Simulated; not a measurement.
# Ba4Mg4F16, PBE: a self-consistent calculation at fixed positions

Program: an electronic-structure code (development build), plane waves with its own PAW datasets. The cell is strained, with displaced atoms. It was generated, and needn't be a real material.

## Input

Lengths are in Å, energies in eV and positions fractional. Keys for the starting density, mixing and convergence are left out.

```yaml
crystal:
  lattice:
    - [4.115269, -0.003931, 5.813622]
    - [2.064775, -7.247681, -0.000165]
    - [4.122817, -0.002048, -5.818971]
  atoms:
    - { symbol: Ba, position: [0.192077, 0.289792, 0.69048] }
    - { symbol: Ba, position: [0.708468, 0.30703, 0.13637] }
    - { symbol: Ba, position: [0.142978, 0.713661, 0.054637] }
    - { symbol: Ba, position: [0.591961, 0.716806, 0.545003] }
    - { symbol: Mg, position: [0.220846, 0.142416, 0.216057] }
    - { symbol: Mg, position: [0.709744, 0.148934, 0.720057] }
    - { symbol: Mg, position: [0.060168, 0.834415, 0.523711] }
    - { symbol: Mg, position: [0.561406, 0.844567, 0.046107] }
    - { symbol: F, position: [0.058105, 0.384581, 0.260251] }
    - { symbol: F, position: [0.547675, 0.4091, 0.748048] }
    - { symbol: F, position: [0.02939, 0.607223, 0.708024] }
    - { symbol: F, position: [0.538918, 0.590903, 0.196066] }
    - { symbol: F, position: [0.27879, 0.344734, 0.04271] }
    - { symbol: F, position: [0.751596, 0.326756, 0.574175] }
    - { symbol: F, position: [0.185232, 0.659913, 0.4377] }
    - { symbol: F, position: [0.766117, 0.669478, 0.981173] }
    - { symbol: F, position: [0.078284, 0.061365, 0.386414] }
    - { symbol: F, position: [0.591905, 0.050486, 0.858894] }
    - { symbol: F, position: [0.382514, 0.929444, 0.196005] }
    - { symbol: F, position: [0.818062, 0.939732, 0.626191] }
    - { symbol: F, position: [0.457019, 0.185103, 0.442683] }
    - { symbol: F, position: [0.956055, 0.145058, 0.98993] }
    - { symbol: F, position: [0.270799, 0.874942, 0.818897] }
    - { symbol: F, position: [0.776509, 0.847764, 0.275818] }
kpoints:
  mp_grid: { grid: [3, 3, 3], shift: [0.5, 0.5, 0.0] }
magnetization:
  spin_polarized: false
scf:
  occupations: { method: fermi_dirac }
  lower_state_search: "off"
hamiltonian:
  pseudopotentials: { kind: paw }
  xc: pbe
total_charge: 1
basis:
  ecutwfc: 420
```

## Result

- Free energy: -44471.5162 eV per cell, -1852.9798 eV per atom (its zero depends on the PAW datasets)
- Energy extrapolated to zero smearing: -44471.3471 eV per cell
- Valence electrons: 191
- k-points at the start of the run: 14
- Spin: not polarised

Electrons near each atom are the smooth valence density's integral over a sphere (radii in Å: Ba 1.40, Mg 1.40, F 0.96). The spheres may overlap, only waves up to 11 Å⁻¹ are summed, and the values aren't ionic charges.

| Atom | Electrons |
|---|---|
| Ba 1 | 7.33 |
| Ba 2 | 7.36 |
| Ba 3 | 7.40 |
| Ba 4 | 7.34 |
| Mg 5 | 10.01 |
| Mg 6 | 11.28 |
| Mg 7 | 9.99 |
| Mg 8 | 9.93 |
| F 9 | 6.65 |
| F 10 | 6.68 |
| F 11 | 6.71 |
| F 12 | 6.73 |
| F 13 | 6.71 |
| F 14 | 6.73 |
| F 15 | 6.75 |
| F 16 | 6.67 |
| F 17 | 6.78 |
| F 18 | 6.83 |
| F 19 | 6.79 |
| F 20 | 6.73 |
| F 21 | 6.67 |
| F 22 | 6.73 |
| F 23 | 6.73 |
| F 24 | 6.74 |

Long-wave Fourier components of the smooth valence density, as its integral over the cell times exp(-iG·r), in electrons:

| h k l | d, Å | Re | Im |
|---|---|---|---|
| 0 1 0 | 7.246 | 17.4 | 0.61 |
| 0 0 1 | 6.551 | 1.76 | -3.98 |
| 1 0 0 | 6.543 | -0.92 | 1.17 |
| 1 0 -1 | 5.816 | 4.00 | 1.50 |
| 0 1 1 | 5.523 | 2.82 | -1.14 |
| 1 1 0 | 5.520 | -1.19 | 3.57 |
| 1 1 -1 | 4.537 | 10.8 | -29.8 |
| 1 -1 -1 | 4.535 | -6.47 | 31.4 |
| 0 1 -1 | 4.389 | -5.24 | 1.01 |
| 1 -1 0 | 4.386 | -0.36 | -0.45 |
| 1 1 1 | 3.964 | -39.8 | -2.48 |
| 1 0 1 | 3.961 | -32.1 | -0.38 |
| 0 2 0 | 3.623 | -21.2 | 2.84 |
| 0 2 1 | 3.528 | 1.72 | 3.69 |

This state isn't known to be the ground state.
